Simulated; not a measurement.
# NiF6Pt, PBE +U: a self-consistent calculation at fixed positions

Program: an electronic-structure code (development build), plane waves with its own PAW datasets. The cell is a slab in vacuum. It was generated, and needn't be a real material.

## Input

Lengths are in Å, energies in eV and positions fractional. Keys for the starting density, mixing and convergence are left out.

```yaml
crystal:
  lattice:
    - [5.325383, 0.0, 0.0]
    - [-0.127592, 5.211551, 0.0]
    - [0.0, 0.0, 19.42941932]
  atoms:
    - { symbol: Ni, position: [0.630294, 0.342064, 0.46091603] }
    - { symbol: F, position: [0.849602, 0.002268, 0.43974893] }
    - { symbol: F, position: [0.11361, 0.965171, 0.55949297] }
    - { symbol: F, position: [0.955385, 0.538409, 0.48918839] }
    - { symbol: F, position: [0.44474, 0.630776, 0.48493389] }
    - { symbol: F, position: [0.626946, 0.197103, 0.56251909] }
    - { symbol: F, position: [0.333603, 0.129401, 0.43748091] }
    - { symbol: Pt, position: [0.139565, 0.832288, 0.45967586] }
kpoints:
  mp_grid: { grid: [4, 4, 1], shift: [0.5, 0.5, 0.0] }
magnetization:
  spin_polarized: true
scf:
  occupations: { method: fermi_dirac }
hamiltonian:
  pseudopotentials: { kind: paw }
  xc: pbe
  hubbard:
    projectors: all-electron-ortho-atomic
    sites: [{ species: Ni, l: d, u_eff: 1.19 }]
efield:
  axis: 3
  dipole_correction: true
basis:
  ecutwfc: 420
```

## Result

- Free energy: -23203.6719 eV per cell, -2900.4590 eV per atom (its zero depends on the PAW datasets)
- Energy extrapolated to zero smearing: -23203.5796 eV per cell
- Valence electrons: 78
- k-points at the start of the run: 8
- Spin: collinear
- Total spin moment of the cell: about 1.9 μB

Electrons near each atom are the smooth valence density's integral over a sphere (radii in Å: Ni 1.38, F 0.96, Pt 1.40). The spheres may overlap, only waves up to 11 Å⁻¹ are summed, and the values aren't ionic charges. The spin moments are the program's own, from other spheres that don't overlap.

| Atom | Electrons | Spin moment, μB |
|---|---|---|
| Ni 1 | 17.33 | 1.54 |
| F 2 | 6.76 | 0.02 |
| F 3 | 6.50 | -0.14 |
| F 4 | 6.73 | 0.03 |
| F 5 | 6.71 | 0.04 |
| F 6 | 6.46 | 0.49 |
| F 7 | 6.77 | 0.03 |
| Pt 8 | 17.49 | -0.11 |

Eigenvalues of the Hubbard occupation matrices (spin up; spin down):

- Ni 1 3d: 0.98 0.99 1.00 1.00 1.00; 0.16 0.25 0.97 0.98 0.99

Long-wave Fourier components of the smooth valence density, as its integral over the cell times exp(-iG·r), in electrons:

| h k l | d, Å | Re | Im |
|---|---|---|---|
| 0 0 1 | 19.429 | -74.1 | -9.74 |
| 0 0 2 | 9.715 | 63.2 | 18.4 |
| 0 0 3 | 6.476 | -47.3 | -25.0 |
| 1 0 0 | 5.324 | -0.45 | -0.06 |
| 0 1 0 | 5.212 | 7.29 | -3.83 |
| 1 0 1 | 5.135 | -0.08 | 0.30 |
| 1 0 -1 | 5.135 | 1.03 | -0.33 |
| 0 1 1 | 5.034 | -5.37 | 3.25 |
| 0 1 -1 | 5.034 | -6.33 | 3.08 |
| 0 0 4 | 4.857 | 29.1 | 29.2 |
| 1 0 2 | 4.669 | 0.34 | -0.50 |
| 1 0 -2 | 4.669 | -1.39 | 0.93 |
| 0 1 2 | 4.593 | 1.06 | -1.72 |
| 0 1 -2 | 4.593 | 2.73 | -0.91 |

This state isn't known to be the ground state.
